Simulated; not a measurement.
# CoHfF6, revPBE: a self-consistent calculation at fixed positions

Program: an electronic-structure code (development build), plane waves with its own PAW datasets. The cell is a known structure type with other elements put in, then strained and with its atoms displaced. It was generated, and needn't be a real material.

## Input

Lengths are in Å, energies in eV and positions fractional. Keys for the starting density, mixing and convergence are left out.

```yaml
crystal:
  lattice:
    - [5.526504, 0.038813, -0.034983]
    - [-2.729639, 4.701478, 0.072337]
    - [-2.781877, 1.60822, 4.7311]
  atoms:
    - { symbol: Co, position: [0.046628, 0.966204, 0.059947] }
    - { symbol: Hf, position: [0.541172, 0.537881, 0.489358] }
    - { symbol: F, position: [0.117984, 0.229784, 0.255804] }
    - { symbol: F, position: [0.729828, 0.60563, 0.277849] }
    - { symbol: F, position: [0.364812, 0.853892, 0.213644] }
    - { symbol: F, position: [0.822772, 0.714556, 0.74634] }
    - { symbol: F, position: [0.236466, 0.305135, 0.786997] }
    - { symbol: F, position: [0.668185, 0.134585, 0.741823] }
kpoints:
  mp_grid: { grid: [4, 4, 4], shift: [0.5, 0.0, 0.5] }
magnetization:
  spin_polarized: false
scf:
  occupations: { method: fermi_dirac }
  lower_state_search: "off"
hamiltonian:
  pseudopotentials: { kind: paw }
  xc: revpbe
basis:
  ecutwfc: 420
```

## Result

- Free energy: -25722.6307 eV per cell, -3215.3288 eV per atom (its zero depends on the PAW datasets)
- Energy extrapolated to zero smearing: -25722.5228 eV per cell
- Valence electrons: 85
- k-points at the start of the run: 32
- Spin: not polarised

Electrons near each atom are the smooth valence density's integral over a sphere (radii in Å: Co 1.39, Hf 1.40, F 0.96). The spheres may overlap, only waves up to 11 Å⁻¹ are summed, and the values aren't ionic charges.

| Atom | Electrons |
|---|---|
| Co 1 | 16.67 |
| Hf 2 | 24.97 |
| F 3 | 6.69 |
| F 4 | 6.88 |
| F 5 | 6.82 |
| F 6 | 6.85 |
| F 7 | 6.69 |
| F 8 | 6.69 |

Long-wave Fourier components of the smooth valence density, as the integral over the cell of the density times exp(-iG·r), in electrons:

| h k l | d, Å | Re | Im |
|---|---|---|---|
| 0 0 1 | 4.694 | -6.50 | -6.54 |
| 1 0 0 | 4.543 | -6.54 | 3.26 |
| 1 -1 -1 | 4.523 | -7.62 | 0.21 |
| 0 1 0 | 4.444 | -5.83 | 5.78 |
| 1 0 -1 | 3.964 | 39.5 | -9.33 |
| 0 1 1 | 3.963 | 40.8 | -5.20 |
| 1 -1 0 | 3.891 | 39.0 | -6.94 |
| 1 -1 -2 | 2.857 | 22.1 | -6.10 |
| 1 0 1 | 2.839 | 18.6 | -13.7 |
| 0 1 -1 | 2.791 | 20.9 | 0.33 |
| 2 -1 -1 | 2.763 | 12.2 | -8.09 |
| 1 1 0 | 2.751 | 13.2 | -15.2 |
| 1 -2 -1 | 2.717 | 15.3 | 1.41 |
| 0 1 2 | 2.444 | -2.77 | -6.33 |

This state isn't known to be the ground state. Spin polarisation was switched off, and a magnetic state may lie much lower.
